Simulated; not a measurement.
# Ba2K2O6Si2, r2SCAN: a self-consistent calculation at fixed positions

Program: an electronic-structure code (development build), plane waves with its own PAW datasets. The cell is a known structure type with other elements put in, at an estimated volume. It was generated, and needn't be a real material.

## Input

Lengths are in Å, energies in eV and positions fractional. Keys for the starting density, mixing and convergence are left out.

```yaml
crystal:
  lattice:
    - [5.187158, 3.014856, 0.0]
    - [5.187158, -3.014856, 0.0]
    - [1.031496, 0.0, -6.624806]
  atoms:
    - { symbol: Ba, position: [0.6666, 0.6666, 0.2564] }
    - { symbol: Ba, position: [0.3334, 0.3334, 0.7436] }
    - { symbol: K, position: [0.0, 0.0, 0.0] }
    - { symbol: K, position: [0.0, 0.0, 0.5] }
    - { symbol: O, position: [0.7977, 0.7977, 0.822] }
    - { symbol: O, position: [0.2023, 0.2023, 0.178] }
    - { symbol: O, position: [0.8153, 0.3893, 0.709] }
    - { symbol: O, position: [0.6107, 0.1847, 0.291] }
    - { symbol: O, position: [0.1847, 0.6107, 0.291] }
    - { symbol: O, position: [0.3893, 0.8153, 0.709] }
    - { symbol: Si, position: [0.668, 0.668, 0.743] }
    - { symbol: Si, position: [0.332, 0.332, 0.257] }
kpoints:
  mp_grid: { grid: [4, 4, 3], shift: [0.0, 0.0, 0.0] }
magnetization:
  spin_polarized: false
scf:
  occupations: { method: gaussian, width: 0.147 }
  lower_state_search: "off"
hamiltonian:
  pseudopotentials: { kind: paw }
  xc: r2scan
basis:
  ecutwfc: 500
```

## Result

- Free energy: -19714.3962 eV per cell, -1642.8663 eV per atom (its zero depends on the PAW datasets)
- Energy extrapolated to zero smearing: -19714.3779 eV per cell
- Valence electrons: 82
- k-points at the start of the run: 17
- Spin: not polarised

Electrons near each atom are the smooth valence density's integral over a sphere (radii in Å: Ba 1.40, K 1.40, O 0.95, Si 1.40). The spheres may overlap, only waves up to 11 Å⁻¹ are summed, and the values aren't ionic charges.

| Atom | Electrons |
|---|---|
| Ba 1 | 7.34 |
| Ba 2 | 7.34 |
| K 3 | 7.92 |
| K 4 | 7.95 |
| O 5 | 5.88 |
| O 6 | 5.88 |
| O 7 | 5.91 |
| O 8 | 5.91 |
| O 9 | 5.91 |
| O 10 | 5.91 |
| Si 11 | 8.23 |
| Si 12 | 8.23 |

Long-wave Fourier components of the smooth valence density, as its integral over the cell times exp(-iG·r), in electrons:

| h k l | d, Å | Re | Im |
|---|---|---|---|
| 0 0 1 | 6.625 | -1.67 | 0.00 |
| 0 1 0 | 5.197 | 4.37 | 0.00 |
| 1 0 0 | 5.197 | 4.37 | 0.00 |
| 1 1 0 | 5.125 | 2.31 | 0.00 |
| 1 1 1 | 4.394 | 3.35 | 0.00 |
| 0 1 1 | 4.253 | -3.33 | 0.00 |
| 1 0 1 | 4.253 | -3.33 | 0.00 |
| 0 1 -1 | 3.942 | 8.42 | 0.00 |
| 1 0 -1 | 3.942 | 8.42 | 0.00 |
| 1 1 -1 | 3.782 | -13.0 | 0.00 |
| 0 0 2 | 3.312 | -22.2 | 0.00 |
| 1 -1 0 | 3.015 | 11.9 | 0.00 |
| 1 1 2 | 3.000 | 2.12 | 0.00 |
| 1 2 0 | 2.973 | 12.9 | 0.00 |

This state isn't known to be the ground state.
